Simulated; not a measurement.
# AuCd, RPBE with spin-orbit coupling: a self-consistent calculation at fixed positions

Program: an electronic-structure code (development build), plane waves with its own PAW datasets. The cell matches entry 9008803 of the Crystallography Open Database, at 1.038 times its volume per atom.

## Input

Lengths are in Å, energies in eV and positions fractional. Keys for the starting density, mixing and convergence are left out.

```yaml
crystal:
  lattice:
    - [3.382176, 0.0, 0.0]
    - [0.0, 3.382176, 0.0]
    - [0.0, 0.0, 3.382176]
  atoms:
    - { symbol: Au, position: [0.0, 0.0, 0.0] }
    - { symbol: Cd, position: [0.5, 0.5, 0.5] }
kpoints:
  mp_grid: { grid: [5, 5, 5], shift: [0.0, 0.0, 0.0] }
magnetization:
  noncollinear: true
  spin_orbit: true
scf:
  occupations: { method: methfessel_paxton, width: 0.1126 }
hamiltonian:
  pseudopotentials: { kind: paw_fr }
  xc: rpbe
basis:
  ecutwfc: 420
```

## Result

- Free energy: -21466.6094 eV per cell, -10733.3047 eV per atom (its zero depends on the PAW datasets)
- Energy extrapolated to zero smearing: -21466.6089 eV per cell
- Valence electrons: 39
- k-points at the start of the run: 10
- Spin: spinor wavefunctions, with every site's spin moment under 0.01 μB

Electrons near each atom are the smooth valence density's integral over a sphere (radii in Å: Au 1.40, Cd 1.40). The spheres may overlap, only waves up to 11 Å⁻¹ are summed, and the values aren't ionic charges.

| Atom | Electrons |
|---|---|
| Au 1 | 17.80 |
| Cd 2 | 18.73 |

Long-wave Fourier components of the smooth valence density, as its integral over the cell times exp(-iG·r), in electrons:

| h k l | d, Å | Re | Im |
|---|---|---|---|
| 0 0 1 | 3.382 | -1.58 | 0.00 |
| 0 1 0 | 3.382 | -1.58 | 0.00 |
| 1 0 0 | 3.382 | -1.58 | 0.00 |
| 0 1 1 | 2.392 | 20.4 | 0.00 |
| 0 1 -1 | 2.392 | 20.4 | 0.00 |
| 1 0 1 | 2.392 | 20.4 | 0.00 |
| 1 0 -1 | 2.392 | 20.4 | 0.00 |
| 1 1 0 | 2.392 | 20.4 | 0.00 |
| 1 -1 0 | 2.392 | 20.4 | 0.00 |
| 1 1 1 | 1.953 | -2.24 | 0.00 |
| 1 1 -1 | 1.953 | -2.24 | 0.00 |
| 1 -1 1 | 1.953 | -2.24 | 0.00 |
| 1 -1 -1 | 1.953 | -2.24 | 0.00 |
| 0 0 2 | 1.691 | 12.4 | 0.00 |

This state isn't known to be the ground state.
